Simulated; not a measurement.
# Sr2Ga2O8, r2SCAN with spin-orbit coupling: a self-consistent calculation at fixed positions

Program: an electronic-structure code (development build), plane waves with its own PAW datasets. The cell is a known structure type with other elements put in, at an estimated volume. It was generated, and needn't be a real material.

## Input

Lengths are in Å, energies in eV and positions fractional. Keys for the starting density, mixing and convergence are left out.

```yaml
crystal:
  lattice:
    - [-3.615403, 3.615403, 3.237065]
    - [3.615403, -3.615403, 3.237065]
    - [3.615403, 3.615403, -3.237065]
  atoms:
    - { symbol: Sr, position: [0.0, 0.0, 0.0] }
    - { symbol: Sr, position: [0.75, 0.25, 0.5] }
    - { symbol: Ga, position: [0.5, 0.5, 0.0] }
    - { symbol: Ga, position: [0.25, 0.75, 0.5] }
    - { symbol: O, position: [0.527, 0.347, 0.18] }
    - { symbol: O, position: [0.097, 0.417, 0.32] }
    - { symbol: O, position: [0.167, 0.347, 0.82] }
    - { symbol: O, position: [0.097, 0.777, 0.68] }
    - { symbol: O, position: [0.223, 0.903, 0.32] }
    - { symbol: O, position: [0.653, 0.473, 0.82] }
    - { symbol: O, position: [0.583, 0.903, 0.68] }
    - { symbol: O, position: [0.653, 0.833, 0.18] }
kpoints:
  mp_grid: { grid: [4, 4, 4], shift: [0.0, 0.0, 0.0] }
magnetization:
  noncollinear: true
  spin_orbit: true
scf:
  occupations: { method: fermi_dirac, width: 0.0377 }
hamiltonian:
  pseudopotentials: { kind: paw_fr }
  xc: r2scan
basis:
  ecutwfc: 500
```

## Result

- Free energy: -19213.2689 eV per cell, -1601.1057 eV per atom (its zero depends on the PAW datasets)
- Energy extrapolated to zero smearing: -19213.2014 eV per cell
- Valence electrons: 94
- k-points at the start of the run: 13
- Spin: spinor wavefunctions, with every site's spin moment under 0.01 μB

Electrons near each atom are the smooth valence density's integral over a sphere (radii in Å: Sr 1.40, Ga 1.40, O 0.95). The spheres may overlap, only waves up to 11 Å⁻¹ are summed, and the values aren't ionic charges.

| Atom | Electrons |
|---|---|
| Sr 1 | 8.17 |
| Sr 2 | 8.17 |
| Ga 3 | 15.99 |
| Ga 4 | 15.99 |
| O 5 | 5.68 |
| O 6 | 5.68 |
| O 7 | 5.68 |
| O 8 | 5.68 |
| O 9 | 5.68 |
| O 10 | 5.68 |
| O 11 | 5.68 |
| O 12 | 5.68 |

Long-wave Fourier components of the smooth valence density, as its integral over the cell times exp(-iG·r), in electrons:

| h k l | d, Å | Re | Im |
|---|---|---|---|
| 0 1 0 | 4.823 | -7.52 | 7.52 |
| 0 1 -1 | 4.823 | -7.52 | -7.52 |
| 1 0 0 | 4.823 | -7.52 | -7.52 |
| 1 0 -1 | 4.823 | -7.52 | 7.52 |
| 1 -1 1 | 3.615 | 37.9 | 0.00 |
| 1 -1 -1 | 3.615 | 37.9 | 0.00 |
| 0 1 1 | 2.893 | -10.9 | -10.9 |
| 0 1 -2 | 2.893 | -10.9 | 10.9 |
| 1 0 1 | 2.893 | -10.9 | 10.9 |
| 1 0 -2 | 2.893 | -10.9 | -10.9 |
| 1 -2 0 | 2.893 | -10.9 | 10.9 |
| 1 -2 1 | 2.893 | -10.9 | -10.9 |
| 2 -1 0 | 2.893 | -10.9 | 10.9 |
| 2 -1 -1 | 2.893 | -10.9 | -10.9 |

A later search on this cell and these settings reached a lower state, so the state above isn't the ground state.
